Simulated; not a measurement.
# W4Te8, PBE: a self-consistent calculation at fixed positions

Program: an electronic-structure code (development build), plane waves with its own PAW datasets. The cell is strained, with displaced atoms. It was generated, and needn't be a real material.

## Input

Lengths are in Å, energies in eV and positions fractional. Keys for the starting density, mixing and convergence are left out.

```yaml
crystal:
  lattice:
    - [6.22791, 0.011978, 0.016438]
    - [0.006666, 3.476825, -0.014521]
    - [0.036817, -0.058441, 13.951369]
  atoms:
    - { symbol: W, position: [0.560646, 0.948206, 0.966383] }
    - { symbol: W, position: [0.529929, 0.553115, 0.490285] }
    - { symbol: W, position: [0.88857, 0.405253, 0.009679] }
    - { symbol: W, position: [0.113531, 0.947949, 0.528361] }
    - { symbol: Te, position: [0.307782, 0.473322, 0.094755] }
    - { symbol: Te, position: [0.707264, 0.100142, 0.606837] }
    - { symbol: Te, position: [0.387263, 0.012287, 0.33694] }
    - { symbol: Te, position: [0.631339, 0.442437, 0.836186] }
    - { symbol: Te, position: [0.873717, 0.46805, 0.409967] }
    - { symbol: Te, position: [0.160297, 0.027001, 0.89082] }
    - { symbol: Te, position: [0.79776, 0.012117, 0.147451] }
    - { symbol: Te, position: [0.217209, 0.467307, 0.638379] }
kpoints:
  mp_grid: { grid: [3, 5, 2], shift: [0.5, 0.5, 0.5] }
magnetization:
  spin_polarized: false
scf:
  occupations: { method: fermi_dirac }
  lower_state_search: "off"
hamiltonian:
  pseudopotentials: { kind: paw }
  xc: pbe
basis:
  ecutwfc: 420
```

## Result

- Free energy: -97374.1507 eV per cell, -8114.5126 eV per atom (its zero depends on the PAW datasets)
- Energy extrapolated to zero smearing: -97374.0736 eV per cell
- Valence electrons: 184
- k-points at the start of the run: 15
- Spin: not polarised

Electrons near each atom are the smooth valence density's integral over a sphere (radii in Å: W 1.40, Te 1.40). The spheres may overlap, only waves up to 11 Å⁻¹ are summed, and the values aren't ionic charges.

| Atom | Electrons |
|---|---|
| W 1 | 12.64 |
| W 2 | 12.64 |
| W 3 | 12.58 |
| W 4 | 12.72 |
| Te 5 | 14.10 |
| Te 6 | 14.34 |
| Te 7 | 14.03 |
| Te 8 | 14.34 |
| Te 9 | 14.35 |
| Te 10 | 14.17 |
| Te 11 | 14.27 |
| Te 12 | 14.55 |

Long-wave Fourier components of the smooth valence density, as its integral over the cell times exp(-iG·r), in electrons:

| h k l | d, Å | Re | Im |
|---|---|---|---|
| 0 0 1 | 13.951 | -1.24 | 5.53 |
| 0 0 2 | 6.975 | 44.8 | -1.96 |
| 1 0 0 | 6.228 | -9.07 | 5.89 |
| 1 0 1 | 5.698 | 1.31 | 4.48 |
| 1 0 -1 | 5.676 | -3.91 | 5.95 |
| 1 0 2 | 4.658 | 3.99 | -4.98 |
| 0 0 3 | 4.650 | -3.06 | 7.23 |
| 1 0 -2 | 4.633 | 7.51 | 13.2 |
| 1 0 3 | 3.736 | 5.77 | -12.7 |
| 1 0 -3 | 3.717 | -8.35 | -8.12 |
| 0 0 4 | 3.488 | -35.8 | -7.26 |
| 0 1 0 | 3.477 | 0.09 | -15.8 |
| 0 1 -1 | 3.380 | -0.25 | 1.86 |
| 0 1 1 | 3.367 | 9.86 | -10.5 |

This state isn't known to be the ground state.
